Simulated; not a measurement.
# Yb4Ge4Ir4, r2SCAN: a self-consistent calculation at fixed positions

Program: an electronic-structure code (development build), plane waves with its own PAW datasets. The cell is strained, with displaced atoms. It was generated, and needn't be a real material.

## Input

Lengths are in Å, energies in eV and positions fractional. Keys for the starting density, mixing and convergence are left out.

```yaml
crystal:
  lattice:
    - [6.66819, 0.015362, 0.003595]
    - [0.00965, 4.112403, 0.038553]
    - [0.004056, 0.069246, 7.487978]
  atoms:
    - { symbol: Yb, position: [0.992193, 0.25176, 0.691705] }
    - { symbol: Yb, position: [0.533194, 0.740251, 0.173945] }
    - { symbol: Yb, position: [0.486747, 0.277159, 0.800127] }
    - { symbol: Yb, position: [0.016677, 0.719626, 0.304115] }
    - { symbol: Ge, position: [0.221715, 0.29251, 0.120387] }
    - { symbol: Ge, position: [0.295512, 0.786573, 0.608171] }
    - { symbol: Ge, position: [0.719895, 0.218049, 0.386378] }
    - { symbol: Ge, position: [0.778561, 0.773988, 0.868347] }
    - { symbol: Ir, position: [0.33082, 0.253822, 0.451314] }
    - { symbol: Ir, position: [0.147678, 0.712898, 0.919875] }
    - { symbol: Ir, position: [0.819606, 0.225558, 0.064673] }
    - { symbol: Ir, position: [0.680913, 0.737892, 0.557774] }
kpoints:
  mp_grid: { grid: [3, 5, 3], shift: [0.0, 0.5, 0.5] }
magnetization:
  spin_polarized: false
scf:
  occupations: { method: fermi_dirac, width: 0.013 }
  lower_state_search: standard
hamiltonian:
  pseudopotentials: { kind: paw }
  xc: r2scan
basis:
  ecutwfc: 500
```

## Result

- Free energy: -120238.1530 eV per cell, -10019.8461 eV per atom (its zero depends on the PAW datasets)
- Energy extrapolated to zero smearing: -120238.1483 eV per cell
- Valence electrons: 220
- k-points at the start of the run: 23
- Spin: not polarised

Electrons near each atom are the smooth valence density's integral over a sphere (radii in Å: Yb 1.40, Ge 1.40, Ir 1.40). The spheres may overlap, only waves up to 11 Å⁻¹ are summed, and the values aren't ionic charges.

| Atom | Electrons |
|---|---|
| Yb 1 | 22.27 |
| Yb 2 | 22.22 |
| Yb 3 | 22.25 |
| Yb 4 | 22.25 |
| Ge 5 | 13.40 |
| Ge 6 | 13.67 |
| Ge 7 | 13.52 |
| Ge 8 | 13.59 |
| Ir 9 | 16.31 |
| Ir 10 | 16.22 |
| Ir 11 | 16.20 |
| Ir 12 | 16.31 |

Long-wave Fourier components of the smooth valence density, as its integral over the cell times exp(-iG·r), in electrons:

| h k l | d, Å | Re | Im |
|---|---|---|---|
| 0 0 1 | 7.487 | -1.39 | 3.71 |
| 1 0 0 | 6.668 | 0.72 | 3.90 |
| 1 0 1 | 4.982 | 5.11 | 2.28 |
| 1 0 -1 | 4.977 | -0.53 | 3.43 |
| 0 1 0 | 4.112 | -7.04 | -0.17 |
| 0 0 2 | 3.744 | -16.7 | -4.52 |
| 0 1 1 | 3.633 | 16.5 | 4.53 |
| 0 1 -1 | 3.576 | -25.1 | 0.33 |
| 1 1 0 | 3.507 | -5.08 | 9.14 |
| 1 -1 0 | 3.493 | 2.84 | 6.13 |
| 2 0 0 | 3.334 | 6.86 | -5.51 |
| 1 0 2 | 3.266 | -12.0 | 5.59 |
| 1 0 -2 | 3.263 | 2.86 | -6.51 |
| 1 1 1 | 3.196 | 7.88 | 9.58 |

This state isn't known to be the ground state.
